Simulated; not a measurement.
# Rh6Ho6In6, PBE: a self-consistent calculation at fixed positions

Program: an electronic-structure code (development build), plane waves with its own PAW datasets. The cell is a slab in vacuum. It was generated, and needn't be a real material.

## Input

Lengths are in Å, energies in eV and positions fractional. Keys for the starting density, mixing and convergence are left out.

```yaml
crystal:
  lattice:
    - [7.584423, 0.0, 0.0]
    - [-3.799505, 6.571586, 0.0]
    - [0.0, 0.0, 19.195738]
  atoms:
    - { symbol: Rh, position: [0.324486, 0.648714, 0.142177] }
    - { symbol: Rh, position: [0.355094, 0.68643, 0.345432] }
    - { symbol: Rh, position: [0.686024, 0.316542, 0.143768] }
    - { symbol: Rh, position: [0.684541, 0.35849, 0.364565] }
    - { symbol: Ho, position: [0.410497, 0.015135, 0.049252] }
    - { symbol: Ho, position: [0.412355, 0.003788, 0.25562] }
    - { symbol: Ho, position: [0.595807, 0.625472, 0.049014] }
    - { symbol: Ho, position: [0.603135, 0.588045, 0.265045] }
    - { symbol: Ho, position: [0.00071, 0.383726, 0.061706] }
    - { symbol: Ho, position: [0.018837, 0.425586, 0.254156] }
    - { symbol: In, position: [0.779223, 0.018968, 0.155169] }
    - { symbol: In, position: [0.703892, 0.979304, 0.362453] }
    - { symbol: In, position: [0.247439, 0.27196, 0.14158] }
    - { symbol: In, position: [0.243696, 0.24167, 0.333176] }
    - { symbol: In, position: [0.991157, 0.756741, 0.140852] }
    - { symbol: In, position: [0.006294, 0.760327, 0.361584] }
    - { symbol: Rh, position: [0.984462, 0.967773, 0.055208] }
    - { symbol: Rh, position: [0.008582, 0.001836, 0.248001] }
kpoints:
  mp_grid: { grid: [3, 3, 1], shift: [0.0, 0.0, 0.0] }
magnetization:
  spin_polarized: false
scf:
  occupations: { method: fermi_dirac }
  lower_state_search: "off"
hamiltonian:
  pseudopotentials: { kind: paw }
  xc: pbe
basis:
  ecutwfc: 420
```

## Result

- Free energy: -139908.4990 eV per cell, -7772.6944 eV per atom (its zero depends on the PAW datasets)
- Energy extrapolated to zero smearing: -139906.2991 eV per cell
- Valence electrons: 306
- k-points at the start of the run: 5
- Spin: not polarised

Electrons near each atom are the smooth valence density's integral over a sphere (radii in Å: Rh 1.40, Ho 1.40, In 1.40). The spheres may overlap, only waves up to 11 Å⁻¹ are summed, and the values aren't ionic charges.

| Atom | Electrons |
|---|---|
| Rh 1 | 16.27 |
| Rh 2 | 16.23 |
| Rh 3 | 16.24 |
| Rh 4 | 16.01 |
| Ho 5 | 18.92 |
| Ho 6 | 18.96 |
| Ho 7 | 18.98 |
| Ho 8 | 18.97 |
| Ho 9 | 19.10 |
| Ho 10 | 18.95 |
| In 11 | 11.72 |
| In 12 | 11.49 |
| In 13 | 11.66 |
| In 14 | 11.61 |
| In 15 | 11.77 |
| In 16 | 11.43 |
| Rh 17 | 16.44 |
| Rh 18 | 16.44 |

Long-wave Fourier components of the smooth valence density, as the integral over the cell of the density times exp(-iG·r), in electrons:

| h k l | d, Å | Re | Im |
|---|---|---|---|
| 0 0 1 | 19.196 | 72.1 | -219 |
| 0 0 2 | 9.598 | -51.2 | -42.8 |
| 1 -1 0 | 6.572 | -1.39 | 4.50 |
| 0 1 0 | 6.572 | -0.29 | 3.64 |
| 1 0 0 | 6.566 | -0.46 | 2.40 |
| 0 0 3 | 6.399 | 44.9 | -39.7 |
| 1 -1 1 | 6.218 | 9.92 | 8.98 |
| 1 -1 -1 | 6.218 | 2.11 | 3.42 |
| 0 1 1 | 6.217 | 6.50 | 0.52 |
| 0 1 -1 | 6.217 | 5.06 | -5.90 |
| 1 0 1 | 6.213 | 7.22 | -3.00 |
| 1 0 -1 | 6.213 | 9.04 | -2.13 |
| 1 -1 2 | 5.423 | 10.0 | -4.14 |
| 1 -1 -2 | 5.423 | -6.37 | 0.24 |

This state isn't known to be the ground state. Spin polarisation was switched off, and a magnetic state may lie much lower.
